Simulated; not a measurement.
# Gd2As2, r2SCAN0: a self-consistent calculation at fixed positions

Program: an electronic-structure code (development build), plane waves with its own PAW datasets. The cell is strained, with displaced atoms. It was generated, and needn't be a real material.

## Input

Lengths are in Å, energies in eV and positions fractional. Keys for the starting density, mixing and convergence are left out.

```yaml
crystal:
  lattice:
    - [-2.871158, -0.06919, 2.892724]
    - [2.95207, -0.106255, 2.973636]
    - [-0.037065, 5.939308, -0.175445]
  atoms:
    - { symbol: Gd, position: [0.024809, 0.973788, 0.017448], spin: 7.0 }
    - { symbol: Gd, position: [0.499917, 0.492291, 0.494354], spin: -7.0 }
    - { symbol: As, position: [0.003458, 0.014567, 0.511852], spin: 0.0 }
    - { symbol: As, position: [0.495927, 0.511087, 0.02976], spin: 0.0 }
kpoints:
  mp_grid: { grid: [3, 3, 2], shift: [0, 0, 0] }
magnetization:
  spin_polarized: true
scf:
  occupations: { method: fermi_dirac }
hamiltonian:
  pseudopotentials: { kind: paw }
  xc: r2scan0
basis:
  ecutwfc: 500
```

## Result

The hybrid ran on the mesh above. Its free energy and density were then corrected to a 5×4×3 mesh, by adding the change that an r2SCAN run showed between the two meshes.

- Free energy: -28422.9092 eV per cell, -7105.7273 eV per atom (its zero depends on the PAW datasets)
- Valence electrons: 66
- k-points at the start of the run: 10
- Spin: collinear
- Total spin moment of the cell: about 0.0 μB

Electrons near each atom are the smooth valence density's integral over a sphere (radii in Å: Gd 1.40, As 1.40). The spheres may overlap, only waves up to 11 Å⁻¹ are summed, and the values aren't ionic charges. The spin moments are the program's own, from other spheres that don't overlap.

| Atom | Electrons | Spin moment, μB |
|---|---|---|
| Gd 1 | 15.61 | 7.02 |
| Gd 2 | 15.62 | -7.03 |
| As 3 | 14.33 | 0.04 |
| As 4 | 14.36 | -0.04 |

Long-wave Fourier components of the smooth valence density, as the integral over the cell of the density times exp(-iG·r), in electrons:

| h k l | d, Å | Re | Im |
|---|---|---|---|
| 0 0 1 | 5.931 | -0.29 | -3.71 |
| 0 1 0 | 4.186 | -0.18 | 1.24 |
| 1 0 0 | 4.074 | -0.15 | -2.60 |
| 0 1 -1 | 3.504 | 0.53 | 2.20 |
| 1 0 -1 | 3.411 | 1.08 | -3.86 |
| 0 1 1 | 3.341 | 1.24 | 6.16 |
| 1 0 1 | 3.307 | 0.55 | 0.24 |
| 0 0 2 | 2.966 | 39.6 | -6.72 |
| 1 1 0 | 2.929 | 40.2 | -1.01 |
| 1 -1 0 | 2.911 | 39.4 | -1.96 |
| 1 1 -1 | 2.690 | -0.14 | 2.71 |
| 1 -1 1 | 2.625 | -0.88 | -4.48 |
| 1 -1 -1 | 2.601 | -0.46 | 0.14 |
| 1 1 1 | 2.566 | -0.08 | -2.05 |

This state isn't known to be the ground state. The atoms' spin moments are those before the correction to the finer mesh.
